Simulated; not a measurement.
# Y3Ag3Mg3, PBE: a self-consistent calculation at fixed positions

Program: an electronic-structure code (development build), plane waves with its own PAW datasets. The cell matches entry 1509459 of the Crystallography Open Database, at 1.016 times its volume per atom.

## Input

Lengths are in Å, energies in eV and positions fractional. Keys for the starting density, mixing and convergence are left out.

```yaml
crystal:
  lattice:
    - [3.851326, 6.670692, 0.0]
    - [-3.851326, 6.670692, 0.0]
    - [0.0, 0.0, 4.160498]
  atoms:
    - { symbol: "Y", position: [0.595, 0.405, 0.5] }
    - { symbol: "Y", position: [0.405, 0.0, 0.5] }
    - { symbol: "Y", position: [0.0, 0.595, 0.5] }
    - { symbol: Ag, position: [0.3333, 0.3334, 0.0] }
    - { symbol: Ag, position: [0.6667, 0.6666, 0.0] }
    - { symbol: Ag, position: [0.0, 0.0, 0.5] }
    - { symbol: Mg, position: [0.25, 0.75, 0.0] }
    - { symbol: Mg, position: [0.75, 0.0, 0.0] }
    - { symbol: Mg, position: [0.0, 0.25, 0.0] }
kpoints:
  mp_grid: { grid: [3, 3, 4], shift: [0.0, 0.0, 0.5] }
magnetization:
  spin_polarized: false
scf:
  occupations: { method: cold, width: 0.1698 }
  lower_state_search: "off"
hamiltonian:
  pseudopotentials: { kind: paw }
  xc: pbe
basis:
  ecutwfc: 420
```

## Result

- Free energy: -40091.6995 eV per cell, -4454.6333 eV per atom (its zero depends on the PAW datasets)
- Energy extrapolated to zero smearing: -40091.7064 eV per cell
- Valence electrons: 120
- k-points at the start of the run: 8
- Spin: not polarised

Electrons near each atom are the smooth valence density's integral over a sphere (radii in Å: Y 1.40, Ag 1.40, Mg 1.40). The spheres may overlap, only waves up to 11 Å⁻¹ are summed, and the values aren't ionic charges.

| Atom | Electrons |
|---|---|
| Y 1 | 8.75 |
| Y 2 | 8.76 |
| Y 3 | 8.75 |
| Ag 4 | 18.14 |
| Ag 5 | 18.14 |
| Ag 6 | 18.17 |
| Mg 7 | 8.98 |
| Mg 8 | 8.98 |
| Mg 9 | 8.98 |

Long-wave Fourier components of the smooth valence density, as its integral over the cell times exp(-iG·r), in electrons:

| h k l | d, Å | Re | Im |
|---|---|---|---|
| 0 1 0 | 6.671 | 3.11 | 0.00 |
| 1 0 0 | 6.671 | 3.13 | 0.00 |
| 1 1 0 | 6.671 | 3.13 | 0.00 |
| 0 0 1 | 4.160 | 18.2 | 0.00 |
| 1 2 0 | 3.851 | 27.6 | 2.12 |
| 1 -1 0 | 3.851 | 27.6 | 2.12 |
| 2 1 0 | 3.851 | 27.6 | -2.13 |
| 0 1 1 | 3.530 | -16.5 | 0.00 |
| 0 1 -1 | 3.530 | -16.5 | 0.00 |
| 1 0 1 | 3.530 | -16.4 | 0.00 |
| 1 0 -1 | 3.530 | -16.4 | 0.00 |
| 1 1 1 | 3.530 | -16.4 | 0.00 |
| 1 1 -1 | 3.530 | -16.4 | 0.00 |
| 0 2 0 | 3.335 | 2.64 | 0.00 |

This state isn't known to be the ground state.
